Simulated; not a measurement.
# InPd2Eu, r2SCAN +U: a self-consistent calculation at fixed positions

Program: an electronic-structure code (development build), plane waves with its own PAW datasets. The cell is a known structure type with other elements put in, then strained and with its atoms displaced. It was generated, and needn't be a real material.

## Input

Lengths are in Å, energies in eV and positions fractional. Keys for the starting density, mixing and convergence are left out.

```yaml
crystal:
  lattice:
    - [-0.07828, 3.594989, 3.59349]
    - [3.436416, -0.007544, 3.522754]
    - [3.331336, 3.419173, 0.097536]
  atoms:
    - { symbol: In, position: [0.982636, 0.013723, 0.018911] }
    - { symbol: Pd, position: [0.267858, 0.279134, 0.22225] }
    - { symbol: Pd, position: [0.750838, 0.76038, 0.690889] }
    - { symbol: Eu, position: [0.532076, 0.521786, 0.438692] }
kpoints:
  mp_grid: { grid: [4, 5, 5], shift: [0.0, 0.0, 0.0] }
magnetization:
  spin_polarized: true
scf:
  occupations: { method: tetrahedron }
hamiltonian:
  pseudopotentials: { kind: paw }
  xc: r2scan
  hubbard:
    projectors: all-electron-ortho-atomic
    sites: [{ species: Eu, l: f, u_eff: 3.49 }]
basis:
  ecutwfc: 500
```

## Result

- Free energy: -28365.4288 eV per cell, -7091.3572 eV per atom (its zero depends on the PAW datasets)
- Valence electrons: 66
- k-points at the start of the run: 51
- Spin: collinear
- Total spin moment of the cell: about 7.1 μB

Electrons near each atom are the smooth valence density's integral over a sphere (radii in Å: In 1.40, Pd 1.40, Eu 1.40). The spheres may overlap, only waves up to 11 Å⁻¹ are summed, and the values aren't ionic charges. The spin moments are the program's own, from other spheres that don't overlap.

| Atom | Electrons | Spin moment, μB |
|---|---|---|
| In 1 | 11.48 | 0.00 |
| Pd 2 | 17.25 | 0.00 |
| Pd 3 | 17.30 | -0.01 |
| Eu 4 | 14.97 | 6.82 |

Eigenvalues of the Hubbard occupation matrices (spin up; spin down):

- Eu 4 4f: 0.98 0.98 0.98 0.98 0.99 0.99 0.99; 0.00 0.00 0.00 0.00 0.00 0.00 0.00

Long-wave Fourier components of the smooth valence density, as its integral over the cell times exp(-iG·r), in electrons:

| h k l | d, Å | Re | Im |
|---|---|---|---|
| 1 0 0 | 4.142 | -4.10 | 3.58 |
| 0 1 0 | 4.035 | -4.30 | 1.04 |
| 1 1 1 | 4.018 | 3.13 | -0.93 |
| 0 0 1 | 3.873 | -4.50 | -6.26 |
| 1 1 0 | 3.506 | -6.54 | 1.27 |
| 1 0 1 | 3.504 | -5.80 | -3.57 |
| 0 1 1 | 3.419 | -6.36 | -2.84 |
| 2 1 1 | 2.541 | 34.0 | -0.59 |
| 1 -1 0 | 2.515 | 34.2 | 1.99 |
| 1 2 1 | 2.460 | 32.7 | -2.48 |
| 1 0 -1 | 2.436 | 30.7 | -9.28 |
| 0 1 -1 | 2.421 | 30.4 | -11.1 |
| 1 1 2 | 2.385 | 29.5 | 8.31 |
| 2 0 1 | 2.168 | 1.80 | 1.17 |

This state isn't known to be the ground state.
